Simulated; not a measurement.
# Se8Re4, PBE: a self-consistent calculation at fixed positions

Program: an electronic-structure code (development build), plane waves with its own PAW datasets. The cell is strained, with displaced atoms. It was generated, and needn't be a real material.

## Input

Lengths are in Å, energies in eV and positions fractional. Keys for the starting density, mixing and convergence are left out.

```yaml
crystal:
  lattice:
    - [6.716734, -0.01429, -0.017495]
    - [-1.713002, 6.473864, -0.009301]
    - [-0.220842, -3.479502, 5.872038]
  atoms:
    - { symbol: Se, position: [0.702533, 0.446938, 0.07398] }
    - { symbol: Se, position: [0.263185, 0.490798, 0.887305] }
    - { symbol: Se, position: [0.209335, 0.464383, 0.310109] }
    - { symbol: Se, position: [0.789079, 0.497889, 0.671299] }
    - { symbol: Re, position: [0.516748, 0.345417, 0.311528] }
    - { symbol: Re, position: [0.491873, 0.717877, 0.673683] }
    - { symbol: Se, position: [0.243079, 0.98946, 0.340411] }
    - { symbol: Se, position: [0.756838, 0.028241, 0.665698] }
    - { symbol: Re, position: [0.504942, 0.757233, 0.357815] }
    - { symbol: Re, position: [0.468901, 0.234682, 0.704279] }
    - { symbol: Se, position: [0.753957, 0.042872, 0.123137] }
    - { symbol: Se, position: [0.271347, 0.001813, 0.919929] }
kpoints:
  mp_grid: { grid: [3, 3, 3], shift: [0.5, 0.5, 0.5] }
magnetization:
  spin_polarized: false
scf:
  occupations: { method: fermi_dirac }
  lower_state_search: "off"
hamiltonian:
  pseudopotentials: { kind: paw }
  xc: pbe
basis:
  ecutwfc: 420
```

## Result

- Free energy: -87222.8862 eV per cell, -7268.5739 eV per atom (its zero depends on the PAW datasets)
- Energy extrapolated to zero smearing: -87222.8095 eV per cell
- Valence electrons: 188
- k-points at the start of the run: 14
- Spin: not polarised

Electrons near each atom are the smooth valence density's integral over a sphere (radii in Å: Se 1.40, Re 1.40). The spheres may overlap, only waves up to 11 Å⁻¹ are summed, and the values aren't ionic charges.

| Atom | Electrons |
|---|---|
| Se 1 | 15.32 |
| Se 2 | 15.07 |
| Se 3 | 15.40 |
| Se 4 | 15.02 |
| Re 5 | 13.97 |
| Re 6 | 13.93 |
| Se 7 | 15.11 |
| Se 8 | 15.46 |
| Re 9 | 14.22 |
| Re 10 | 13.87 |
| Se 11 | 14.84 |
| Se 12 | 15.00 |

Long-wave Fourier components of the smooth valence density, as its integral over the cell times exp(-iG·r), in electrons:

| h k l | d, Å | Re | Im |
|---|---|---|---|
| 1 0 0 | 6.374 | -49.9 | -1.83 |
| 0 0 1 | 5.864 | -2.62 | 1.12 |
| 0 1 -1 | 5.769 | 2.44 | -11.2 |
| 0 1 0 | 5.559 | -7.28 | -12.2 |
| 1 -1 0 | 5.046 | -1.11 | 1.26 |
| 1 0 -1 | 4.787 | 23.0 | 0.31 |
| 1 -1 1 | 4.612 | -0.53 | -11.1 |
| 1 1 -1 | 4.006 | 6.57 | 14.7 |
| 1 0 1 | 3.961 | -1.59 | -2.96 |
| 1 1 0 | 3.659 | 10.1 | -1.66 |
| 0 1 -2 | 3.412 | 13.8 | 10.1 |
| 1 -1 -1 | 3.339 | -4.45 | -3.87 |
| 0 1 1 | 3.282 | -2.64 | -9.63 |
| 1 -2 1 | 3.245 | -19.1 | 3.69 |

This state isn't known to be the ground state.
